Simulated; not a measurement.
# LaCo2Si2, r2SCAN: a self-consistent calculation at fixed positions

Program: an electronic-structure code (development build), plane waves with its own PAW datasets. The cell is a known structure type with other elements put in, at an estimated volume. It was generated, and needn't be a real material.

## Input

Lengths are in Å, energies in eV and positions fractional. Keys for the starting density, mixing and convergence are left out.

```yaml
crystal:
  lattice:
    - [0.0, 3.902784, 0.0]
    - [3.902784, 0.0, 0.0]
    - [1.951392, 1.951392, -5.512927]
  atoms:
    - { symbol: La, position: [0.0, 0.0, 0.0] }
    - { symbol: Co, position: [0.75, 0.25, 0.5] }
    - { symbol: Co, position: [0.25, 0.75, 0.5] }
    - { symbol: Si, position: [0.375, 0.375, 0.25] }
    - { symbol: Si, position: [0.625, 0.625, 0.75] }
kpoints:
  mp_grid: { grid: [5, 5, 3], shift: [0.0, 0.0, 0.0] }
magnetization:
  spin_polarized: false
scf:
  occupations: { method: cold, width: 0.0134 }
  lower_state_search: "off"
hamiltonian:
  pseudopotentials: { kind: paw }
  xc: r2scan
basis:
  ecutwfc: 500
```

## Result

- Free energy: -17808.3807 eV per cell, -3561.6761 eV per atom (its zero depends on the PAW datasets)
- Energy extrapolated to zero smearing: -17808.3808 eV per cell
- Valence electrons: 53
- k-points at the start of the run: 24
- Spin: not polarised

Electrons near each atom are the smooth valence density's integral over a sphere (radii in Å: La 1.40, Co 1.39, Si 1.40). The spheres may overlap, only waves up to 11 Å⁻¹ are summed, and the values aren't ionic charges.

| Atom | Electrons |
|---|---|
| La 1 | 8.24 |
| Co 2 | 16.82 |
| Co 3 | 16.82 |
| Si 4 | 3.56 |
| Si 5 | 3.56 |

Long-wave Fourier components of the smooth valence density, as its integral over the cell times exp(-iG·r), in electrons:

| h k l | d, Å | Re | Im |
|---|---|---|---|
| 0 0 1 | 5.513 | -23.1 | 0.00 |
| 0 1 0 | 3.679 | 2.98 | 0.00 |
| 0 1 1 | 3.679 | 2.98 | 0.00 |
| 1 0 0 | 3.679 | 2.98 | 0.00 |
| 1 0 1 | 3.679 | 2.98 | 0.00 |
| 1 1 1 | 2.760 | -19.1 | 0.00 |
| 1 -1 0 | 2.760 | -19.2 | 0.00 |
| 0 0 2 | 2.756 | 25.7 | 0.00 |
| 0 1 2 | 2.676 | 4.23 | 0.00 |
| 0 1 -1 | 2.676 | 4.23 | 0.00 |
| 1 0 2 | 2.676 | 4.23 | 0.00 |
| 1 0 -1 | 2.676 | 4.23 | 0.00 |
| 1 1 0 | 2.468 | 25.1 | 0.00 |
| 1 1 2 | 2.468 | 25.1 | 0.00 |

This state isn't known to be the ground state.
